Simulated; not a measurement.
# O8Cr2Nd2, PBE: a self-consistent calculation at fixed positions

Program: an electronic-structure code (development build), plane waves with its own PAW datasets. The cell is strained, with displaced atoms. It was generated, and needn't be a real material.

## Input

Lengths are in Å, energies in eV and positions fractional. Keys for the starting density, mixing and convergence are left out.

```yaml
crystal:
  lattice:
    - [-3.622927, 3.665316, 3.23165]
    - [3.688462, -3.621764, 3.256773]
    - [3.749584, 3.748421, -3.181879]
  atoms:
    - { symbol: O, position: [0.63518, 0.194987, 0.42711] }
    - { symbol: O, position: [0.212506, 0.282584, 0.575529] }
    - { symbol: O, position: [0.300298, 0.220647, 0.033718] }
    - { symbol: O, position: [0.221122, 0.660249, 0.975284] }
    - { symbol: O, position: [0.345163, 0.779565, 0.583468] }
    - { symbol: O, position: [0.799576, 0.377583, 0.083138] }
    - { symbol: O, position: [0.71644, 0.774871, 0.939351] }
    - { symbol: O, position: [0.814814, 0.743561, 0.442019] }
    - { symbol: Cr, position: [0.633181, 0.335612, 0.237813] }
    - { symbol: Cr, position: [0.346609, 0.611973, 0.732834] }
    - { symbol: Nd, position: [0.864876, 0.10705, 0.722644] }
    - { symbol: Nd, position: [0.156623, 0.91015, 0.257291] }
kpoints:
  mp_grid: { grid: [4, 4, 4], shift: [0.0, 0.0, 0.5] }
magnetization:
  spin_polarized: false
scf:
  occupations: { method: fermi_dirac }
  lower_state_search: "off"
hamiltonian:
  pseudopotentials: { kind: paw }
  xc: pbe
basis:
  ecutwfc: 420
```

## Result

- Free energy: -25961.9500 eV per cell, -2163.4958 eV per atom (its zero depends on the PAW datasets)
- Energy extrapolated to zero smearing: -25961.3348 eV per cell
- Valence electrons: 104
- k-points at the start of the run: 32
- Spin: not polarised

Electrons near each atom are the smooth valence density's integral over a sphere (radii in Å: O 0.95, Cr 1.40, Nd 1.40). The spheres may overlap, only waves up to 11 Å⁻¹ are summed, and the values aren't ionic charges.

| Atom | Electrons |
|---|---|
| O 1 | 5.82 |
| O 2 | 5.74 |
| O 3 | 5.62 |
| O 4 | 5.61 |
| O 5 | 5.83 |
| O 6 | 5.80 |
| O 7 | 5.55 |
| O 8 | 5.56 |
| Cr 9 | 16.07 |
| Cr 10 | 15.93 |
| Nd 11 | 11.48 |
| Nd 12 | 11.50 |

Long-wave Fourier components of the smooth valence density, as its integral over the cell times exp(-iG·r), in electrons:

| h k l | d, Å | Re | Im |
|---|---|---|---|
| 0 0 1 | 5.339 | -1.58 | -0.31 |
| 1 -1 0 | 5.161 | -3.86 | -0.63 |
| 0 1 0 | 4.936 | -1.91 | -1.97 |
| 1 0 0 | 4.912 | -5.62 | -2.43 |
| 0 1 -1 | 4.850 | 5.07 | 2.66 |
| 1 0 -1 | 4.840 | -9.78 | -1.32 |
| 1 -1 -1 | 3.717 | 42.3 | -8.47 |
| 1 -1 1 | 3.705 | -42.4 | 1.09 |
| 1 1 -1 | 3.244 | 0.88 | -1.70 |
| 0 1 1 | 3.019 | -17.1 | -2.24 |
| 1 0 1 | 3.010 | 12.2 | 1.07 |
| 1 0 -2 | 2.961 | 12.2 | -0.72 |
| 0 1 -2 | 2.960 | 8.95 | -0.34 |
| 1 -2 0 | 2.940 | 17.5 | -4.08 |

This state isn't known to be the ground state.
